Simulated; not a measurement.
# Sr2CrClO2, r2SCAN: a self-consistent calculation at fixed positions

Program: an electronic-structure code (development build), plane waves with its own PAW datasets. The cell is a known structure type with other elements put in, at an estimated volume. It was generated, and needn't be a real material.

## Input

Lengths are in Å, energies in eV and positions fractional. Keys for the starting density, mixing and convergence are left out.

```yaml
crystal:
  lattice:
    - [1.96862382, 3.40975257, 0.0]
    - [-1.96862382, 3.40975257, 0.0]
    - [-1.96862382, 1.13658121, 9.29989818]
  atoms:
    - { symbol: Sr, position: [0.7467, 0.5066, 0.2401] }
    - { symbol: Sr, position: [0.2533, 0.4934, 0.7599] }
    - { symbol: Cr, position: [0.5, 0.0, 0.5] }
    - { symbol: Cl, position: [0.0, 0.0, 0.0] }
    - { symbol: O, position: [0.436, 0.128, 0.308] }
    - { symbol: O, position: [0.564, 0.872, 0.692] }
kpoints:
  mp_grid: { grid: [5, 5, 2], shift: [0.0, 0.0, 0.5] }
magnetization:
  spin_polarized: false
scf:
  occupations: { method: fermi_dirac }
  lower_state_search: "off"
hamiltonian:
  pseudopotentials: { kind: paw }
  xc: r2scan
basis:
  ecutwfc: 500
```

## Result

- Free energy: -12720.7307 eV per cell, -2120.1218 eV per atom (its zero depends on the PAW datasets)
- Energy extrapolated to zero smearing: -12720.6711 eV per cell
- Valence electrons: 53
- k-points at the start of the run: 15
- Spin: not polarised

Electrons near each atom are the smooth valence density's integral over a sphere (radii in Å: Sr 1.40, Cr 1.40, Cl 1.28, O 0.95). The spheres may overlap, only waves up to 11 Å⁻¹ are summed, and the values aren't ionic charges.

| Atom | Electrons |
|---|---|
| Sr 1 | 8.15 |
| Sr 2 | 8.15 |
| Cr 3 | 13.97 |
| Cl 4 | 6.25 |
| O 5 | 5.79 |
| O 6 | 5.79 |

Long-wave Fourier components of the smooth valence density, as its integral over the cell times exp(-iG·r), in electrons:

| h k l | d, Å | Re | Im |
|---|---|---|---|
| 0 0 1 | 9.300 | -9.93 | 0.00 |
| 0 0 2 | 4.650 | -4.66 | 0.00 |
| 0 1 1 | 3.385 | -15.0 | 0.00 |
| 1 0 0 | 3.385 | -15.0 | 0.00 |
| 1 1 0 | 3.385 | -15.0 | 0.00 |
| 0 1 0 | 3.312 | 10.1 | 0.00 |
| 1 0 -1 | 3.312 | 10.1 | 0.00 |
| 1 1 1 | 3.312 | 10.1 | 0.00 |
| 0 0 3 | 3.100 | 0.42 | 0.00 |
| 0 1 2 | 3.063 | 22.2 | 0.00 |
| 1 0 1 | 3.063 | 22.2 | 0.00 |
| 1 1 -1 | 3.063 | 22.2 | 0.00 |
| 0 1 -1 | 2.909 | -2.69 | 0.00 |
| 1 0 -2 | 2.909 | -2.69 | 0.00 |

This state isn't known to be the ground state.
